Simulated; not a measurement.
# ReO6Rh2Sc, a composed functional: a self-consistent calculation at fixed positions

Program: an electronic-structure code (development build), plane waves with its own PAW datasets. The cell is a known structure type with other elements put in, at an estimated volume. It was generated, and needn't be a real material.

## Input

Lengths are in Å, energies in eV and positions fractional. Keys for the starting density, mixing and convergence are left out.

```yaml
crystal:
  lattice:
    - [0.0, 3.621837, 3.621837]
    - [3.621837, 0.0, 3.621837]
    - [3.621837, 3.621837, 0.0]
  atoms:
    - { symbol: Re, position: [0.0, 0.0, 0.0] }
    - { symbol: O, position: [0.767, 0.233, 0.233] }
    - { symbol: O, position: [0.233, 0.767, 0.233] }
    - { symbol: O, position: [0.233, 0.767, 0.767] }
    - { symbol: O, position: [0.767, 0.233, 0.767] }
    - { symbol: O, position: [0.233, 0.233, 0.767] }
    - { symbol: O, position: [0.767, 0.767, 0.233] }
    - { symbol: Rh, position: [0.25, 0.25, 0.25] }
    - { symbol: Rh, position: [0.75, 0.75, 0.75] }
    - { symbol: Sc, position: [0.5, 0.5, 0.5] }
kpoints:
  mp_grid: { grid: [4, 4, 4], shift: [0.0, 0.0, 0.0] }
magnetization:
  spin_polarized: false
scf:
  occupations: { method: fermi_dirac, width: 0.028 }
  lower_state_search: "off"
hamiltonian:
  pseudopotentials: { kind: paw }
  xc: { exchange: rpbe, correlation: pbe }
basis:
  ecutwfc: 420
```

## Result

- Free energy: -29243.0203 eV per cell, -2924.3020 eV per atom (its zero depends on the PAW datasets)
- Energy extrapolated to zero smearing: -29242.9976 eV per cell
- Valence electrons: 96
- k-points at the start of the run: 8
- Spin: not polarised

Electrons near each atom are the smooth valence density's integral over a sphere (radii in Å: Re 1.40, O 0.95, Rh 1.40, Sc 1.40). The spheres may overlap, only waves up to 11 Å⁻¹ are summed, and the values aren't ionic charges.

| Atom | Electrons |
|---|---|
| Re 1 | 18.40 |
| O 2 | 6.03 |
| O 3 | 6.03 |
| O 4 | 6.03 |
| O 5 | 6.03 |
| O 6 | 6.03 |
| O 7 | 6.03 |
| Rh 8 | 15.86 |
| Rh 9 | 15.86 |
| Sc 10 | 11.28 |

Long-wave Fourier components of the smooth valence density, as its integral over the cell times exp(-iG·r), in electrons:

| h k l | d, Å | Re | Im |
|---|---|---|---|
| 0 0 1 | 4.182 | 5.80 | 0.00 |
| 0 1 0 | 4.182 | 5.80 | 0.00 |
| 1 0 0 | 4.182 | 5.80 | 0.00 |
| 1 1 1 | 4.182 | 5.80 | 0.00 |
| 0 1 1 | 3.622 | 2.43 | 0.00 |
| 1 0 1 | 3.622 | 2.43 | 0.00 |
| 1 1 0 | 3.622 | 2.43 | 0.00 |
| 0 1 -1 | 2.561 | 23.2 | 0.00 |
| 1 0 -1 | 2.561 | 23.2 | 0.00 |
| 1 1 2 | 2.561 | 23.2 | 0.00 |
| 1 2 1 | 2.561 | 23.2 | 0.00 |
| 1 -1 0 | 2.561 | 23.2 | 0.00 |
| 2 1 1 | 2.561 | 23.2 | 0.00 |
| 0 1 2 | 2.184 | 0.05 | 0.00 |

This state isn't known to be the ground state.
